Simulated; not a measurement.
# Au4Bi8, r2SCAN: a self-consistent calculation at fixed positions

Program: an electronic-structure code (development build), plane waves with its own PAW datasets. The cell is a known structure type with other elements put in, at an estimated volume, with no exact symmetry. It was generated, and needn't be a real material.

## Input

Lengths are in Å, energies in eV and positions fractional. Keys for the starting density, mixing and convergence are left out.

```yaml
crystal:
  lattice:
    - [7.06654715, 0.11915151, 0.05011042]
    - [0.11915151, 7.01411367, -0.04330571]
    - [0.05011042, -0.04330571, 6.99471576]
  atoms:
    - { symbol: Au, position: [0.991253, 0.01144, 0.990986] }
    - { symbol: Au, position: [0.5085, 0.011097, 0.503489] }
    - { symbol: Au, position: [0.508335, 0.487337, 0.01254] }
    - { symbol: Au, position: [0.996001, 0.506532, 0.499741] }
    - { symbol: Bi, position: [0.385936, 0.37484, 0.36456] }
    - { symbol: Bi, position: [0.098937, 0.621193, 0.877499] }
    - { symbol: Bi, position: [0.871526, 0.122496, 0.618946] }
    - { symbol: Bi, position: [0.621832, 0.887434, 0.117652] }
    - { symbol: Bi, position: [0.61804, 0.632435, 0.622807] }
    - { symbol: Bi, position: [0.883627, 0.362297, 0.133758] }
    - { symbol: Bi, position: [0.136577, 0.878907, 0.368699] }
    - { symbol: Bi, position: [0.368026, 0.133584, 0.881139] }
kpoints:
  mp_grid: { grid: [3, 3, 3], shift: [0.0, 0.0, 0.0] }
magnetization:
  spin_polarized: false
scf:
  occupations: { method: fermi_dirac, width: 0.0138 }
  lower_state_search: "off"
hamiltonian:
  pseudopotentials: { kind: paw }
  xc: r2scan
basis:
  ecutwfc: 500
```

## Result

- Free energy: -151942.0774 eV per cell, -12661.8398 eV per atom (its zero depends on the PAW datasets)
- Energy extrapolated to zero smearing: -151942.0739 eV per cell
- Valence electrons: 196
- k-points at the start of the run: 14
- Spin: not polarised

Electrons near each atom are the smooth valence density's integral over a sphere (radii in Å: Au 1.40, Bi 1.40). The spheres may overlap, only waves up to 11 Å⁻¹ are summed, and the values aren't ionic charges.

| Atom | Electrons |
|---|---|
| Au 1 | 17.92 |
| Au 2 | 17.90 |
| Au 3 | 17.87 |
| Au 4 | 17.85 |
| Bi 5 | 12.82 |
| Bi 6 | 12.78 |
| Bi 7 | 12.81 |
| Bi 8 | 12.79 |
| Bi 9 | 12.78 |
| Bi 10 | 12.84 |
| Bi 11 | 12.78 |
| Bi 12 | 12.81 |

Long-wave Fourier components of the smooth valence density, as its integral over the cell times exp(-iG·r), in electrons:

| h k l | d, Å | Re | Im |
|---|---|---|---|
| 1 0 0 | 7.063 | 0.21 | 3.54 |
| 0 1 0 | 7.011 | 1.50 | -4.93 |
| 0 0 1 | 6.994 | 0.83 | -2.02 |
| 1 1 0 | 5.062 | -1.04 | 2.24 |
| 1 0 1 | 5.006 | -0.18 | 2.35 |
| 0 1 -1 | 4.983 | 2.38 | -4.86 |
| 1 0 -1 | 4.934 | 3.04 | -3.01 |
| 0 1 1 | 4.920 | -1.57 | -1.26 |
| 1 -1 0 | 4.893 | -0.71 | -1.20 |
| 1 1 1 | 4.103 | 26.1 | -3.25 |
| 1 1 -1 | 4.098 | 27.0 | 3.34 |
| 1 -1 1 | 4.046 | 29.5 | 1.29 |
| 1 -1 -1 | 3.974 | 29.6 | -0.68 |
| 2 0 0 | 3.531 | 56.9 | -0.24 |

This state isn't known to be the ground state.
